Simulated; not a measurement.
# B3LiCa4N6, r2SCAN: a self-consistent calculation at fixed positions

Program: an electronic-structure code (development build), plane waves with its own PAW datasets. The cell is a slab in vacuum. It was generated, and needn't be a real material.

## Input

Lengths are in Å, energies in eV and positions fractional. Keys for the starting density, mixing and convergence are left out.

```yaml
crystal:
  lattice:
    - [6.310264, 0.0, 0.0]
    - [-2.193812, -5.905931, 0.0]
    - [0.0, 0.0, 14.672842]
  atoms:
    - { symbol: B, position: [0.822463, 0.323707, 0.121674] }
    - { symbol: B, position: [0.071931, 0.066173, 0.293407] }
    - { symbol: B, position: [0.343723, 0.834105, 0.115753] }
    - { symbol: Li, position: [0.561182, 0.574202, 0.292958] }
    - { symbol: Ca, position: [0.307426, 0.302516, 0.121384] }
    - { symbol: Ca, position: [0.071894, 0.583247, 0.300662] }
    - { symbol: Ca, position: [0.593121, 0.091967, 0.297555] }
    - { symbol: Ca, position: [0.842096, 0.846654, 0.123469] }
    - { symbol: "N", position: [0.928583, 0.235026, 0.051529] }
    - { symbol: "N", position: [0.886519, 0.887014, 0.294827] }
    - { symbol: "N", position: [0.738497, 0.409543, 0.187822] }
    - { symbol: "N", position: [0.267852, 0.275976, 0.296996] }
    - { symbol: "N", position: [0.239821, 0.908539, 0.055883] }
    - { symbol: "N", position: [0.426512, 0.745651, 0.179839] }
kpoints:
  mp_grid: { grid: [3, 3, 1], shift: [0.5, 0.0, 0.0] }
magnetization:
  spin_polarized: false
scf:
  occupations: { method: fermi_dirac }
  lower_state_search: "off"
hamiltonian:
  pseudopotentials: { kind: paw }
  xc: r2scan
basis:
  ecutwfc: 500
```

## Result

- Free energy: -10280.4403 eV per cell, -734.3172 eV per atom (its zero depends on the PAW datasets)
- Energy extrapolated to zero smearing: -10280.3903 eV per cell
- Valence electrons: 82
- k-points at the start of the run: 5
- Spin: not polarised

Electrons near each atom are the smooth valence density's integral over a sphere (radii in Å: B 1.15, Li 1.40, Ca 1.40, N 1.02). The spheres may overlap, only waves up to 11 Å⁻¹ are summed, and the values aren't ionic charges.

| Atom | Electrons |
|---|---|
| B 1 | 4.18 |
| B 2 | 4.12 |
| B 3 | 4.82 |
| Li 4 | 2.79 |
| Ca 5 | 8.39 |
| Ca 6 | 8.36 |
| Ca 7 | 8.39 |
| Ca 8 | 8.39 |
| N 9 | 4.84 |
| N 10 | 5.11 |
| N 11 | 5.13 |
| N 12 | 4.91 |
| N 13 | 5.06 |
| N 14 | 5.13 |

Long-wave Fourier components of the smooth valence density, as its integral over the cell times exp(-iG·r), in electrons:

| h k l | d, Å | Re | Im |
|---|---|---|---|
| 0 0 1 | 14.673 | 21.6 | -63.0 |
| 0 0 2 | 7.336 | -24.8 | -17.8 |
| 1 0 0 | 5.915 | 4.92 | -1.68 |
| 0 1 0 | 5.906 | 5.24 | -2.99 |
| 1 0 1 | 5.486 | 2.73 | -3.31 |
| 1 0 -1 | 5.486 | 1.89 | -0.48 |
| 0 1 1 | 5.479 | 2.52 | -2.90 |
| 0 1 -1 | 5.479 | 4.78 | 0.30 |
| 1 -1 0 | 5.177 | 1.56 | 0.42 |
| 0 0 3 | 4.891 | 5.51 | -0.78 |
| 1 -1 1 | 4.882 | 2.81 | -0.82 |
| 1 -1 -1 | 4.882 | 2.80 | 2.16 |
| 1 0 2 | 4.605 | 3.84 | -2.37 |
| 1 0 -2 | 4.605 | 4.04 | -5.23 |

This state isn't known to be the ground state.
